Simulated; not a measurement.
# MnO2H2, PBE with spin-orbit coupling: a self-consistent calculation at fixed positions

Program: an electronic-structure code (development build), plane waves with its own PAW datasets. The cell is strained, with displaced atoms. It was generated, and needn't be a real material.

## Input

Lengths are in Å, energies in eV and positions fractional. Keys for the starting density, mixing and convergence are left out.

```yaml
crystal:
  lattice:
    - [1.626529, 2.851928, -0.001975]
    - [-1.595967, 2.834283, 0.015233]
    - [-0.02372, 0.010551, 4.614021]
  atoms:
    - { symbol: Mn, position: [0.019684, 0.988789, 0.995641], spin: 4.5, spin_axis: [-0.00514, 0.00229, 0.99998] }
    - { symbol: O, position: [0.347169, 0.316884, 0.229915] }
    - { symbol: O, position: [0.669866, 0.668814, 0.767941] }
    - { symbol: H, position: [0.335199, 0.339452, 0.457838] }
    - { symbol: H, position: [0.672757, 0.671969, 0.553505] }
kpoints:
  mp_grid: { grid: [6, 6, 4], shift: [0.0, 0.5, 0.0] }
magnetization:
  noncollinear: true
  spin_orbit: true
scf:
  occupations: { method: fermi_dirac }
hamiltonian:
  pseudopotentials: { kind: paw_fr }
  xc: pbe
basis:
  ecutwfc: 420
```

## Result

- Free energy: -5065.9222 eV per cell, -1013.1844 eV per atom (its zero depends on the PAW datasets)
- Energy extrapolated to zero smearing: -5065.9215 eV per cell
- Valence electrons: 29
- k-points at the start of the run: 144
- Spin: spinor wavefunctions
- Total spin moment of the cell: about (0.0, 0.0, 5.0) μB

Electrons near each atom are the smooth valence density's integral over a sphere (radii in Å: Mn 1.40, O 0.95, H 0.66). The spheres may overlap, only waves up to 11 Å⁻¹ are summed, and the values aren't ionic charges. The spin moments are the program's own, under a smooth weight round each atom that overlaps its neighbours', so an atom can show some of a neighbour's spin and they needn't add up to the total.

| Atom | Electrons | Spin moment (x, y, z), μB |
|---|---|---|
| Mn 1 | 14.26 | -0.02, 0.01, 4.22 |
| O 2 | 5.79 | 0.00, 0.00, 0.40 |
| O 3 | 5.86 | 0.00, 0.00, 0.42 |
| H 4 | 0.86 | 0.00, 0.00, 0.11 |
| H 5 | 1.00 | 0.00, 0.00, 0.12 |

Long-wave Fourier components of the smooth valence density, as its integral over the cell times exp(-iG·r), in electrons:

| h k l | d, Å | Re | Im |
|---|---|---|---|
| 0 0 1 | 4.614 | 12.4 | 0.39 |
| 1 1 0 | 2.843 | 4.99 | -0.48 |
| 1 0 0 | 2.817 | 4.88 | -0.96 |
| 0 1 0 | 2.790 | 5.58 | 0.55 |
| 1 1 1 | 2.425 | 15.6 | -0.30 |
| 1 1 -1 | 2.415 | 2.24 | -0.61 |
| 1 0 -1 | 2.411 | 15.4 | -1.70 |
| 0 1 1 | 2.400 | 1.98 | 0.49 |
| 1 0 1 | 2.397 | 2.25 | -0.56 |
| 0 1 -1 | 2.376 | 15.7 | 0.63 |
| 0 0 2 | 2.307 | 2.12 | 0.34 |
| 1 1 2 | 1.796 | 9.94 | 0.11 |
| 1 0 -2 | 1.791 | 9.82 | -1.49 |
| 0 1 2 | 1.788 | 7.96 | 0.90 |

This state isn't known to be the ground state.
